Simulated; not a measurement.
# Al2Ga4, PBE: a self-consistent calculation at fixed positions

Program: an electronic-structure code (development build), plane waves with its own PAW datasets. The cell is a known structure type with other elements put in, at an estimated volume. It was generated, and needn't be a real material.

## Input

Lengths are in Å, energies in eV and positions fractional. Keys for the starting density, mixing and convergence are left out.

```yaml
crystal:
  lattice:
    - [4.350967, 0.0, 0.0]
    - [-2.175484, 3.76805, 0.0]
    - [0.0, 0.0, 6.994808]
  atoms:
    - { symbol: Al, position: [0.0, 0.0, 0.25] }
    - { symbol: Al, position: [0.0, 0.0, 0.75] }
    - { symbol: Ga, position: [0.3333, 0.6667, 0.45] }
    - { symbol: Ga, position: [0.6666, 0.3333, 0.95] }
    - { symbol: Ga, position: [0.3333, 0.6667, 0.05] }
    - { symbol: Ga, position: [0.6667, 0.3334, 0.55] }
kpoints:
  mp_grid: { grid: [5, 5, 3], shift: [0.0, 0.0, 0.5] }
magnetization:
  spin_polarized: false
scf:
  occupations: { method: fermi_dirac }
  lower_state_search: "off"
hamiltonian:
  pseudopotentials: { kind: paw }
  xc: pbe
basis:
  ecutwfc: 420
```

## Result

- Free energy: -16206.5775 eV per cell, -2701.0963 eV per atom (its zero depends on the PAW datasets)
- Energy extrapolated to zero smearing: -16206.5355 eV per cell
- Valence electrons: 58
- k-points at the start of the run: 24
- Spin: not polarised

Electrons near each atom are the smooth valence density's integral over a sphere (radii in Å: Al 1.40, Ga 1.40). The spheres may overlap, only waves up to 11 Å⁻¹ are summed, and the values aren't ionic charges.

| Atom | Electrons |
|---|---|
| Al 1 | 1.77 |
| Al 2 | 1.77 |
| Ga 3 | 12.05 |
| Ga 4 | 12.05 |
| Ga 5 | 12.05 |
| Ga 6 | 12.05 |

Long-wave Fourier components of the smooth valence density, as its integral over the cell times exp(-iG·r), in electrons:

| h k l | d, Å | Re | Im |
|---|---|---|---|
| 1 0 0 | 3.768 | -18.3 | 0.00 |
| 0 1 0 | 3.768 | -18.3 | 0.00 |
| 1 -1 0 | 3.768 | -18.3 | -0.01 |
| 0 0 2 | 3.497 | 30.1 | 0.00 |
| 1 0 1 | 3.317 | -10.2 | 0.00 |
| 1 0 -1 | 3.317 | 10.2 | 0.00 |
| 0 1 1 | 3.317 | 10.2 | 0.00 |
| 0 1 -1 | 3.317 | -10.2 | 0.00 |
| 1 -1 1 | 3.317 | 10.2 | 0.00 |
| 1 -1 -1 | 3.317 | -10.2 | 0.00 |
| 0 1 2 | 2.563 | -13.6 | 0.00 |
| 0 1 -2 | 2.563 | -13.6 | 0.00 |
| 1 0 2 | 2.563 | -13.6 | 0.00 |
| 1 0 -2 | 2.563 | -13.6 | 0.00 |

This state isn't known to be the ground state.
